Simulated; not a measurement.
# Cs2PdCl4, r2SCAN: a self-consistent calculation at fixed positions

Program: an electronic-structure code (development build), plane waves with its own PAW datasets. The cell is strained, with displaced atoms. It was generated, and needn't be a real material.

## Input

Lengths are in Å, energies in eV and positions fractional. Keys for the starting density, mixing and convergence are left out.

```yaml
crystal:
  lattice:
    - [7.544956, -0.081876, 0.098187]
    - [-0.081876, 7.254287, -0.059929]
    - [0.061954, -0.037814, 4.628224]
  atoms:
    - { symbol: Cs, position: [0.993235, 0.487621, 0.472615] }
    - { symbol: Cs, position: [0.504037, 0.00593, 0.486828] }
    - { symbol: Pd, position: [0.0016, 0.005026, 0.992818] }
    - { symbol: Cl, position: [0.222839, 0.225832, 0.982882] }
    - { symbol: Cl, position: [0.781905, 0.228927, 0.007658] }
    - { symbol: Cl, position: [0.781846, 0.776827, 0.001343] }
    - { symbol: Cl, position: [0.214862, 0.77921, 0.985516] }
kpoints:
  mp_grid: { grid: [3, 3, 4], shift: [0.5, 0.0, 0.5] }
magnetization:
  spin_polarized: false
scf:
  occupations: { method: cold, width: 0.0478 }
  lower_state_search: "off"
hamiltonian:
  pseudopotentials: { kind: paw }
  xc: r2scan
basis:
  ecutwfc: 500
```

## Result

- Free energy: -22703.1559 eV per cell, -3243.3080 eV per atom (its zero depends on the PAW datasets)
- Energy extrapolated to zero smearing: -22703.1559 eV per cell
- Valence electrons: 64
- k-points at the start of the run: 18
- Spin: not polarised

Electrons near each atom are the smooth valence density's integral over a sphere (radii in Å: Cs 1.40, Pd 1.40, Cl 1.28). The spheres may overlap, only waves up to 11 Å⁻¹ are summed, and the values aren't ionic charges.

| Atom | Electrons |
|---|---|
| Cs 1 | 6.70 |
| Cs 2 | 6.69 |
| Pd 3 | 17.38 |
| Cl 4 | 6.27 |
| Cl 5 | 6.26 |
| Cl 6 | 6.25 |
| Cl 7 | 6.25 |

Long-wave Fourier components of the smooth valence density, as its integral over the cell times exp(-iG·r), in electrons:

| h k l | d, Å | Re | Im |
|---|---|---|---|
| 1 0 0 | 7.542 | 21.7 | 0.32 |
| 0 1 0 | 7.252 | 20.5 | -1.40 |
| 1 -1 0 | 5.285 | 3.98 | 0.02 |
| 1 1 0 | 5.171 | 3.98 | -0.91 |
| 0 0 1 | 4.627 | 25.2 | 0.04 |
| 1 0 1 | 3.990 | 18.8 | -0.07 |
| 0 1 -1 | 3.929 | 16.7 | -1.08 |
| 1 0 -1 | 3.898 | 16.1 | -0.73 |
| 0 1 1 | 3.873 | 16.2 | 1.15 |
| 2 0 0 | 3.771 | 5.16 | -0.04 |
| 0 2 0 | 3.626 | 4.53 | 0.07 |
| 1 -1 1 | 3.534 | 21.5 | 1.70 |
| 1 1 1 | 3.459 | 20.9 | 1.06 |
| 1 1 -1 | 3.437 | 20.5 | -1.58 |

This state isn't known to be the ground state.
